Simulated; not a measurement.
# PdI2Cs2Br4, r2SCAN: a self-consistent calculation at fixed positions

Program: an electronic-structure code (development build), plane waves with its own PAW datasets. The cell is a slab in vacuum. It was generated, and needn't be a real material.

## Input

Lengths are in Å, energies in eV and positions fractional. Keys for the starting density, mixing and convergence are left out.

```yaml
crystal:
  lattice:
    - [7.849748, 0.0, 0.0]
    - [-2.856432, -7.082274, 0.0]
    - [0.0, 0.0, 21.97042011]
  atoms:
    - { symbol: Pd, position: [0.650546, 0.541865, 0.61311618] }
    - { symbol: I, position: [0.213389, 0.800232, 0.41267333] }
    - { symbol: I, position: [0.412998, 0.630993, 0.5047811] }
    - { symbol: Cs, position: [0.694276, 0.327021, 0.38724056] }
    - { symbol: Cs, position: [0.953673, 0.093201, 0.52447152] }
    - { symbol: Br, position: [0.114052, 0.221886, 0.38912279] }
    - { symbol: Br, position: [0.886919, 0.531691, 0.5547138] }
    - { symbol: Br, position: [0.474082, 0.169407, 0.55133629] }
    - { symbol: Br, position: [0.759818, 0.862544, 0.38688382] }
kpoints:
  mp_grid: { grid: [3, 3, 1], shift: [0.5, 0.5, 0.0] }
magnetization:
  spin_polarized: false
scf:
  occupations: { method: cold, width: 0.0293 }
  lower_state_search: "off"
hamiltonian:
  pseudopotentials: { kind: paw }
  xc: r2scan
efield:
  axis: 3
  dipole_correction: true
basis:
  ecutwfc: 500
```

## Result

- Free energy: -44589.6457 eV per cell, -4954.4051 eV per atom (its zero depends on the PAW datasets)
- Energy extrapolated to zero smearing: -44589.6463 eV per cell
- Valence electrons: 98
- k-points at the start of the run: 5
- Spin: not polarised

Electrons near each atom are the smooth valence density's integral over a sphere (radii in Å: Pd 1.40, I 1.40, Cs 1.40, Br 1.40). The spheres may overlap, only waves up to 11 Å⁻¹ are summed, and the values aren't ionic charges.

| Atom | Electrons |
|---|---|
| Pd 1 | 17.06 |
| I 2 | 14.92 |
| I 3 | 14.90 |
| Cs 4 | 6.67 |
| Cs 5 | 6.68 |
| Br 6 | 5.97 |
| Br 7 | 6.16 |
| Br 8 | 5.96 |
| Br 9 | 5.95 |

Long-wave Fourier components of the smooth valence density, as its integral over the cell times exp(-iG·r), in electrons:

| h k l | d, Å | Re | Im |
|---|---|---|---|
| 0 0 1 | 21.970 | -83.6 | -5.47 |
| 0 0 2 | 10.985 | 47.8 | 6.82 |
| 0 0 3 | 7.324 | -8.39 | -3.00 |
| 1 0 0 | 7.280 | -11.2 | 4.19 |
| 0 1 0 | 7.082 | -16.7 | 14.4 |
| 1 0 1 | 6.910 | -1.76 | -10.2 |
| 1 0 -1 | 6.910 | 21.9 | 8.62 |
| 0 1 1 | 6.741 | 15.4 | -27.5 |
| 0 1 -1 | 6.741 | 12.3 | 1.12 |
| 1 -1 0 | 6.415 | 6.18 | -6.02 |
| 1 -1 1 | 6.158 | 2.12 | 12.8 |
| 1 -1 -1 | 6.158 | -10.4 | -7.86 |
| 1 0 2 | 6.068 | 12.2 | 7.05 |
| 1 0 -2 | 6.068 | -26.6 | -21.2 |

This state isn't known to be the ground state.
